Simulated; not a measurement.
# As4Fe4O12, PBE +U: a self-consistent calculation at fixed positions

Program: an electronic-structure code (development build), plane waves with its own PAW datasets. The cell is a known structure type with other elements put in, at an estimated volume. It was generated, and needn't be a real material.

## Input

Lengths are in Å, energies in eV and positions fractional. Keys for the starting density, mixing and convergence are left out.

```yaml
crystal:
  lattice:
    - [5.27012471, 0.0, 0.0]
    - [-5.27012471, 9.12814097, 0.0]
    - [-2.63506235, 1.5213565, 4.37179165]
  atoms:
    - { symbol: As, position: [0.0, 0.0, 0.0] }
    - { symbol: As, position: [0.0, 0.5, 0.0] }
    - { symbol: As, position: [0.5, 0.25, 0.5] }
    - { symbol: As, position: [0.5, 0.75, 0.5] }
    - { symbol: Fe, position: [0.22288, 0.38856, 0.66864], spin: 4.0 }
    - { symbol: Fe, position: [0.22288, 0.88856, 0.66864], spin: 4.0 }
    - { symbol: Fe, position: [0.72288, 0.13856, 0.16864], spin: 4.0 }
    - { symbol: Fe, position: [0.72288, 0.63856, 0.16864], spin: 4.0 }
    - { symbol: O, position: [0.40564, 0.03078, 0.86632] }
    - { symbol: O, position: [0.40564, 0.53078, 0.86632] }
    - { symbol: O, position: [0.93844, 0.23888, 0.86632] }
    - { symbol: O, position: [0.93844, 0.73888, 0.86632] }
    - { symbol: O, position: [0.52224, 0.29718, 0.86632] }
    - { symbol: O, position: [0.52224, 0.79718, 0.86632] }
    - { symbol: O, position: [0.43844, 0.04718, 0.36632] }
    - { symbol: O, position: [0.43844, 0.54718, 0.36632] }
    - { symbol: O, position: [0.02224, 0.28078, 0.36632] }
    - { symbol: O, position: [0.02224, 0.78078, 0.36632] }
    - { symbol: O, position: [0.90564, 0.48888, 0.36632] }
    - { symbol: O, position: [0.90564, 0.98888, 0.36632] }
kpoints:
  mp_grid: { grid: [4, 2, 4], shift: [0.0, 0.5, 0.0] }
magnetization:
  spin_polarized: true
scf:
  occupations: { method: fermi_dirac, width: 0.0201 }
  lower_state_search: full
hamiltonian:
  pseudopotentials: { kind: paw }
  xc: pbe
  hubbard:
    projectors: all-electron-ortho-atomic
    sites:
      - { species: Fe, l: d, u_eff: 3.13 }
      - { species: O, l: p, u_eff: 1.54 }
basis:
  ecutwfc: 420
```

## Result

- Free energy: -44128.4917 eV per cell, -2206.4246 eV per atom (its zero depends on the PAW datasets)
- Energy extrapolated to zero smearing: -44128.4917 eV per cell
- Valence electrons: 196
- k-points at the start of the run: 16 (the crystal's symmetry wasn't imposed)
- Spin: collinear
- Total spin moment of the cell: about 0.0 μB

Electrons near each atom are the smooth valence density's integral over a sphere (radii in Å: As 1.40, Fe 1.40, O 0.95). The spheres may overlap, only waves up to 11 Å⁻¹ are summed, and the values aren't ionic charges. The spin moments are the program's own, from other spheres that don't overlap.

| Atom | Electrons | Spin moment, μB |
|---|---|---|
| As 1 | 13.59 | 0.00 |
| As 2 | 13.59 | 0.00 |
| As 3 | 13.59 | 0.00 |
| As 4 | 13.59 | 0.00 |
| Fe 5 | 16.84 | -3.65 |
| Fe 6 | 16.84 | -3.65 |
| Fe 7 | 16.84 | 3.65 |
| Fe 8 | 16.84 | 3.65 |
| O 9 | 5.74 | -0.04 |
| O 10 | 5.74 | -0.04 |
| O 11 | 5.74 | -0.04 |
| O 12 | 5.74 | -0.04 |
| O 13 | 5.74 | -0.04 |
| O 14 | 5.74 | -0.04 |
| O 15 | 5.74 | 0.04 |
| O 16 | 5.74 | 0.04 |
| O 17 | 5.74 | 0.04 |
| O 18 | 5.74 | 0.04 |
| O 19 | 5.74 | 0.04 |
| O 20 | 5.74 | 0.04 |

Long-wave Fourier components of the smooth valence density, as its integral over the cell times exp(-iG·r), in electrons:

| h k l | d, Å | Re | Im |
|---|---|---|---|
| 0 2 1 | 3.746 | -15.1 | -29.4 |
| 1 -2 0 | 3.746 | -15.1 | -29.4 |
| 1 0 -1 | 3.746 | -15.1 | 29.4 |
| 0 2 -1 | 2.663 | 59.4 | -15.1 |
| 1 0 1 | 2.663 | 59.4 | 15.1 |
| 1 -2 -2 | 2.663 | 59.4 | -15.1 |
| 1 2 0 | 2.635 | 59.4 | 0.00 |
| 1 -4 -1 | 2.635 | 59.5 | 0.00 |
| 2 -2 -1 | 2.635 | 59.5 | 0.00 |
| 1 -4 0 | 2.257 | 14.6 | -12.9 |
| 1 2 -1 | 2.257 | -14.6 | -12.9 |
| 1 2 1 | 2.257 | 14.6 | -12.9 |
| 1 -4 -2 | 2.257 | -14.6 | -12.9 |
| 2 -2 0 | 2.257 | -14.6 | 12.9 |

This state isn't known to be the ground state.
